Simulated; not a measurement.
# CdCl2, a composed functional: a self-consistent calculation at fixed positions

Program: an electronic-structure code (development build), plane waves with its own PAW datasets. The cell is a known structure type with other elements put in, then strained and with its atoms displaced. It was generated, and needn't be a real material.

## Input

Lengths are in Å, energies in eV and positions fractional. Keys for the starting density, mixing and convergence are left out.

```yaml
crystal:
  lattice:
    - [1.911856, 3.360684, -0.00996]
    - [-1.775892, 3.282185, 0.0178]
    - [-0.089058, -2.207154, 6.069634]
  atoms:
    - { symbol: Cd, position: [0.98036, 0.003115, 0.012821] }
    - { symbol: Cl, position: [0.242899, 0.259921, 0.735295] }
    - { symbol: Cl, position: [0.717517, 0.80174, 0.265268] }
kpoints:
  mp_grid: { grid: [6, 6, 3], shift: [0.5, 0.5, 0.0] }
magnetization:
  spin_polarized: false
scf:
  occupations: { method: fermi_dirac }
  lower_state_search: "off"
hamiltonian:
  pseudopotentials: { kind: paw }
  xc: { exchange: { rpbe: 0.27, rpw86: 0.73 }, correlation: vwn5 }
basis:
  ecutwfc: 420
```

## Result

- Free energy: -10569.8611 eV per cell, -3523.2870 eV per atom (its zero depends on the PAW datasets)
- Energy extrapolated to zero smearing: -10569.8611 eV per cell
- Valence electrons: 34
- k-points at the start of the run: 54
- Spin: not polarised

Electrons near each atom are the smooth valence density's integral over a sphere (radii in Å: Cd 1.40, Cl 1.28). The spheres may overlap, only waves up to 11 Å⁻¹ are summed, and the values aren't ionic charges.

| Atom | Electrons |
|---|---|
| Cd 1 | 18.55 |
| Cl 2 | 6.21 |
| Cl 3 | 6.23 |

Long-wave Fourier components of the smooth valence density, as its integral over the cell times exp(-iG·r), in electrons:

| h k l | d, Å | Re | Im |
|---|---|---|---|
| 0 0 1 | 6.072 | 16.5 | -1.39 |
| 1 1 -1 | 3.264 | 14.2 | 2.56 |
| 1 0 0 | 3.222 | 13.3 | 1.65 |
| 0 1 0 | 3.127 | 14.7 | -0.46 |
| 1 1 0 | 3.121 | 6.25 | 1.96 |
| 1 0 -1 | 3.098 | 6.18 | 1.86 |
| 0 0 2 | 3.036 | 6.28 | -2.16 |
| 0 1 -1 | 2.978 | 6.50 | 2.16 |
| 1 1 -2 | 2.679 | 17.9 | 2.88 |
| 1 0 1 | 2.647 | 18.1 | 1.23 |
| 0 1 1 | 2.617 | 17.6 | -2.30 |
| 1 1 1 | 2.457 | 12.2 | 0.23 |
| 1 0 -2 | 2.452 | 12.3 | 3.39 |
| 0 1 -2 | 2.373 | 11.2 | 1.56 |

This state isn't known to be the ground state.
